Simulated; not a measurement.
# Au6In3Nd3, BLYP: a self-consistent calculation at fixed positions

Program: an electronic-structure code (development build), plane waves with its own PAW datasets. The cell is a slab in vacuum. It was generated, and needn't be a real material.

## Input

Lengths are in Å, energies in eV and positions fractional. Keys for the starting density, mixing and convergence are left out.

```yaml
crystal:
  lattice:
    - [5.042853, 0.0, 0.0]
    - [-2.39054, -4.182303, 0.0]
    - [0.0, 0.0, 21.72761]
  atoms:
    - { symbol: Au, position: [0.406051, 0.569147, 0.11829] }
    - { symbol: Au, position: [0.841473, 0.25297, 0.316566] }
    - { symbol: Au, position: [0.231348, 0.940721, 0.472047] }
    - { symbol: Au, position: [0.743243, 0.165234, 0.030915] }
    - { symbol: Au, position: [0.159823, 0.909387, 0.21829] }
    - { symbol: Au, position: [0.528821, 0.547436, 0.372583] }
    - { symbol: In, position: [0.11945, 0.844356, 0.071549] }
    - { symbol: In, position: [0.511715, 0.572427, 0.255705] }
    - { symbol: In, position: [0.8061, 0.230026, 0.427152] }
    - { symbol: Nd, position: [0.844583, 0.173063, 0.166489] }
    - { symbol: Nd, position: [0.118496, 0.875701, 0.354003] }
    - { symbol: Nd, position: [0.552324, 0.583542, 0.515735] }
kpoints:
  mp_grid: { grid: [4, 4, 1], shift: [0.5, 0.0, 0.0] }
magnetization:
  spin_polarized: false
scf:
  occupations: { method: gaussian, width: 0.0209 }
  lower_state_search: "off"
hamiltonian:
  pseudopotentials: { kind: paw }
  xc: blyp
basis:
  ecutwfc: 420
```

## Result

- Free energy: -117946.5844 eV per cell, -9828.8820 eV per atom (its zero depends on the PAW datasets)
- Energy extrapolated to zero smearing: -117946.5737 eV per cell
- Valence electrons: 195
- k-points at the start of the run: 8
- Spin: not polarised

Electrons near each atom are the smooth valence density's integral over a sphere (radii in Å: Au 1.40, In 1.40, Nd 1.40). The spheres may overlap, only waves up to 11 Å⁻¹ are summed, and the values aren't ionic charges.

| Atom | Electrons |
|---|---|
| Au 1 | 17.98 |
| Au 2 | 18.15 |
| Au 3 | 18.07 |
| Au 4 | 17.76 |
| Au 5 | 17.98 |
| Au 6 | 18.18 |
| In 7 | 11.47 |
| In 8 | 11.63 |
| In 9 | 11.82 |
| Nd 10 | 11.71 |
| Nd 11 | 11.93 |
| Nd 12 | 11.56 |

Long-wave Fourier components of the smooth valence density, as the integral over the cell of the density times exp(-iG·r), in electrons:

| h k l | d, Å | Re | Im |
|---|---|---|---|
| 0 0 1 | 21.728 | -18.8 | -114 |
| 0 0 2 | 10.864 | 11.8 | 5.79 |
| 0 0 3 | 7.242 | -2.50 | -36.4 |
| 0 0 4 | 5.432 | 2.34 | -10.9 |
| 1 0 0 | 4.378 | -5.63 | 1.99 |
| 0 0 5 | 4.346 | -8.38 | -7.76 |
| 1 0 1 | 4.292 | 6.78 | 2.00 |
| 1 0 -1 | 4.292 | 8.80 | 6.48 |
| 1 -1 0 | 4.259 | -3.06 | -0.77 |
| 0 1 0 | 4.182 | 6.78 | 1.96 |
| 1 -1 1 | 4.179 | -11.4 | 16.8 |
| 1 -1 -1 | 4.179 | -16.0 | 19.5 |
| 0 1 1 | 4.107 | 7.44 | -5.89 |
| 0 1 -1 | 4.107 | 4.89 | -5.10 |

This state isn't known to be the ground state. Spin polarisation was switched off, and a magnetic state may lie much lower.
